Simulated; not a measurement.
# O6V4Rb4, PBE +U: a self-consistent calculation at fixed positions

Program: an electronic-structure code (development build), plane waves with its own PAW datasets. The cell is a known structure type with other elements put in, at an estimated volume. It was generated, and needn't be a real material.

## Input

Lengths are in Å, energies in eV and positions fractional. Keys for the starting density, mixing and convergence are left out.

```yaml
crystal:
  lattice:
    - [0.0, 9.94461848, 0.0]
    - [-2.87076485, 1.6574394, 4.74876201]
    - [2.87076485, 1.6574394, 4.74876201]
  atoms:
    - { symbol: O, position: [0.25, 0.75, 0.75] }
    - { symbol: O, position: [0.75, 0.25, 0.25] }
    - { symbol: O, position: [0.0, 0.0, 0.5] }
    - { symbol: O, position: [0.5, 0.5, 0.0] }
    - { symbol: O, position: [0.0, 0.5, 0.0] }
    - { symbol: O, position: [0.5, 0.0, 0.5] }
    - { symbol: V, position: [0.38245, 0.85265, 0.85265] }
    - { symbol: V, position: [0.88245, 0.35265, 0.35265] }
    - { symbol: V, position: [0.11755, 0.64735, 0.64735] }
    - { symbol: V, position: [0.61755, 0.14735, 0.14735] }
    - { symbol: Rb, position: [0.0, 0.0, 0.0] }
    - { symbol: Rb, position: [0.5, 0.5, 0.5] }
    - { symbol: Rb, position: [0.25, 0.25, 0.25] }
    - { symbol: Rb, position: [0.75, 0.75, 0.75] }
kpoints:
  mp_grid: { grid: [2, 4, 4], shift: [0.0, 0.5, 0.5] }
magnetization:
  spin_polarized: true
scf:
  occupations: { method: fermi_dirac }
hamiltonian:
  pseudopotentials: { kind: paw }
  xc: pbe
  hubbard:
    projectors: all-electron-ortho-atomic
    sites: [{ species: V, l: d, u: 6.67, j: 0.74 }]
basis:
  ecutwfc: 420
```

## Result

- Free energy: -28113.1840 eV per cell, -2008.0846 eV per atom (its zero depends on the PAW datasets)
- Energy extrapolated to zero smearing: -28113.1417 eV per cell
- Valence electrons: 124
- k-points at the start of the run: 12
- Spin: collinear
- Total spin moment of the cell: about 11.7 μB

Electrons near each atom are the smooth valence density's integral over a sphere (radii in Å: O 0.95, V 1.40, Rb 1.40). The spheres may overlap, only waves up to 11 Å⁻¹ are summed, and the values aren't ionic charges. The spin moments are the program's own, from other spheres that don't overlap.

| Atom | Electrons | Spin moment, μB |
|---|---|---|
| O 1 | 5.72 | -0.09 |
| O 2 | 5.72 | -0.09 |
| O 3 | 5.72 | -0.09 |
| O 4 | 5.72 | -0.09 |
| O 5 | 5.72 | -0.09 |
| O 6 | 5.72 | -0.09 |
| V 7 | 12.55 | 1.90 |
| V 8 | 12.55 | 1.90 |
| V 9 | 12.55 | 1.90 |
| V 10 | 12.55 | 1.90 |
| Rb 11 | 7.53 | 0.04 |
| Rb 12 | 7.53 | 0.04 |
| Rb 13 | 7.53 | 0.03 |
| Rb 14 | 7.53 | 0.03 |

Long-wave Fourier components of the smooth valence density, as its integral over the cell times exp(-iG·r), in electrons:

| h k l | d, Å | Re | Im |
|---|---|---|---|
| 0 1 1 | 4.749 | -45.4 | 0.00 |
| 1 0 1 | 4.695 | 15.1 | 0.00 |
| 1 1 0 | 4.695 | 15.1 | 0.00 |
| 2 0 0 | 4.695 | 15.1 | 0.00 |
| 2 1 1 | 4.077 | -26.4 | 0.00 |
| 1 0 -1 | 4.077 | -26.4 | 0.00 |
| 1 -1 0 | 4.077 | -26.4 | 0.00 |
| 1 1 2 | 2.895 | 37.1 | 0.00 |
| 1 2 1 | 2.895 | 37.1 | 0.00 |
| 2 -1 -1 | 2.895 | 37.1 | 0.00 |
| 0 1 -1 | 2.871 | 39.3 | 0.00 |
| 3 0 1 | 2.871 | 39.3 | 0.00 |
| 3 1 0 | 2.871 | 39.3 | 0.00 |
| 2 2 2 | 2.472 | 20.5 | 0.00 |

A later search on this cell and these settings reached a state 1.2 meV per atom lower, so the state above isn't the ground state.
